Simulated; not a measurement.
# ScGd, revPBE: a self-consistent calculation at fixed positions

Program: an electronic-structure code (development build), plane waves with its own PAW datasets. The cell is a known structure type with other elements put in, then strained and with its atoms displaced. It was generated, and needn't be a real material.

## Input

Lengths are in Å, energies in eV and positions fractional. Keys for the starting density, mixing and convergence are left out.

```yaml
crystal:
  lattice:
    - [3.58409, 0.002835, 0.000541]
    - [0.002835, 3.588675, 0.003857]
    - [0.000541, 0.003857, 3.588798]
  atoms:
    - { symbol: Sc, position: [0.010233, 0.018814, 0.96994] }
    - { symbol: Gd, position: [0.462643, 0.483826, 0.527851] }
kpoints:
  mp_grid: { grid: [5, 5, 5], shift: [0.0, 0.5, 0.5] }
magnetization:
  spin_polarized: false
scf:
  occupations: { method: fermi_dirac }
  lower_state_search: "off"
hamiltonian:
  pseudopotentials: { kind: paw }
  xc: revpbe
basis:
  ecutwfc: 420
```

## Result

- Free energy: -11471.3372 eV per cell, -5735.6686 eV per atom (its zero depends on the PAW datasets)
- Energy extrapolated to zero smearing: -11470.9626 eV per cell
- Valence electrons: 29
- k-points at the start of the run: 63
- Spin: not polarised

Electrons near each atom are the smooth valence density's integral over a sphere (radii in Å: Sc 1.40, Gd 1.40). The spheres may overlap, only waves up to 11 Å⁻¹ are summed, and the values aren't ionic charges.

| Atom | Electrons |
|---|---|
| Sc 1 | 9.69 |
| Gd 2 | 16.10 |

Long-wave Fourier components of the smooth valence density, as its integral over the cell times exp(-iG·r), in electrons:

| h k l | d, Å | Re | Im |
|---|---|---|---|
| 0 0 1 | 3.589 | -4.75 | 3.47 |
| 0 1 0 | 3.589 | -4.79 | -2.09 |
| 1 0 0 | 3.584 | -4.48 | -3.28 |
| 0 1 1 | 2.540 | 14.3 | -0.28 |
| 1 1 0 | 2.538 | 13.7 | 2.00 |
| 1 0 1 | 2.536 | 14.3 | 1.20 |
| 1 0 -1 | 2.536 | 13.4 | 2.24 |
| 0 1 -1 | 2.535 | 13.7 | 0.84 |
| 1 -1 0 | 2.534 | 14.2 | 1.48 |
| 1 1 1 | 2.074 | -2.63 | -1.10 |
| 1 -1 -1 | 2.071 | -2.43 | -2.70 |
| 1 1 -1 | 2.071 | -2.12 | -4.96 |
| 1 -1 1 | 2.069 | -2.83 | 1.32 |
| 0 0 2 | 1.794 | 8.47 | -0.63 |

This state isn't known to be the ground state.
